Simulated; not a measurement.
# K2Cu2F6, PBE: a self-consistent calculation at fixed positions

Program: an electronic-structure code (development build), plane waves with its own PAW datasets. The cell matches entry 9006349 of the Crystallography Open Database, at 0.973 times its volume per atom.

## Input

Lengths are in Å, energies in eV and positions fractional. Keys for the starting density, mixing and convergence are left out.

```yaml
crystal:
  lattice:
    - [-2.903684, 2.903684, 3.89087]
    - [2.903684, -2.903684, 3.89087]
    - [2.903684, 2.903684, -3.89087]
  atoms:
    - { symbol: K, position: [0.25, 0.25, 0.0] }
    - { symbol: K, position: [0.75, 0.75, 0.0] }
    - { symbol: Cu, position: [0.5, 0.0, 0.5] }
    - { symbol: Cu, position: [0.0, 0.5, 0.5] }
    - { symbol: F, position: [0.75, 0.25, 0.5] }
    - { symbol: F, position: [0.25, 0.75, 0.5] }
    - { symbol: F, position: [0.723, 0.223, 0.946] }
    - { symbol: F, position: [0.223, 0.277, 0.5] }
    - { symbol: F, position: [0.277, 0.777, 0.054] }
    - { symbol: F, position: [0.777, 0.723, 0.5] }
kpoints:
  mp_grid: { grid: [4, 4, 5], shift: [0.0, 0.0, 0.0] }
magnetization:
  spin_polarized: false
scf:
  occupations: { method: tetrahedron }
  lower_state_search: "off"
hamiltonian:
  pseudopotentials: { kind: paw }
  xc: pbe
basis:
  ecutwfc: 420
```

## Result

- Free energy: -21180.0338 eV per cell, -2118.0034 eV per atom (its zero depends on the PAW datasets)
- Valence electrons: 98
- k-points at the start of the run: 27
- Spin: not polarised

Electrons near each atom are the smooth valence density's integral over a sphere (radii in Å: K 1.40, Cu 1.40, F 0.96). The spheres may overlap, only waves up to 11 Å⁻¹ are summed, and the values aren't ionic charges.

| Atom | Electrons |
|---|---|
| K 1 | 7.81 |
| K 2 | 7.81 |
| Cu 3 | 19.25 |
| Cu 4 | 19.25 |
| F 5 | 6.71 |
| F 6 | 6.71 |
| F 7 | 6.72 |
| F 8 | 6.72 |
| F 9 | 6.72 |
| F 10 | 6.72 |

Long-wave Fourier components of the smooth valence density, as its integral over the cell times exp(-iG·r), in electrons:

| h k l | d, Å | Re | Im |
|---|---|---|---|
| 1 -1 0 | 4.106 | -32.5 | 0.00 |
| 0 0 1 | 4.106 | -32.5 | 0.00 |
| 1 1 -1 | 3.891 | 31.6 | 0.00 |
| 1 -1 1 | 2.904 | 28.6 | 0.00 |
| 1 -1 -1 | 2.904 | 28.6 | 0.00 |
| 0 2 -1 | 2.824 | -27.6 | 0.00 |
| 1 1 0 | 2.824 | -27.6 | 0.00 |
| 2 0 -1 | 2.824 | -27.6 | 0.00 |
| 1 1 -2 | 2.824 | -27.6 | 0.00 |
| 1 -2 0 | 2.464 | -6.30 | 0.00 |
| 0 1 1 | 2.464 | 6.30 | 0.00 |
| 1 0 1 | 2.464 | -6.30 | 0.00 |
| 1 0 -2 | 2.464 | 6.30 | 0.00 |
| 1 -2 1 | 2.464 | 6.30 | 0.00 |

This state isn't known to be the ground state.
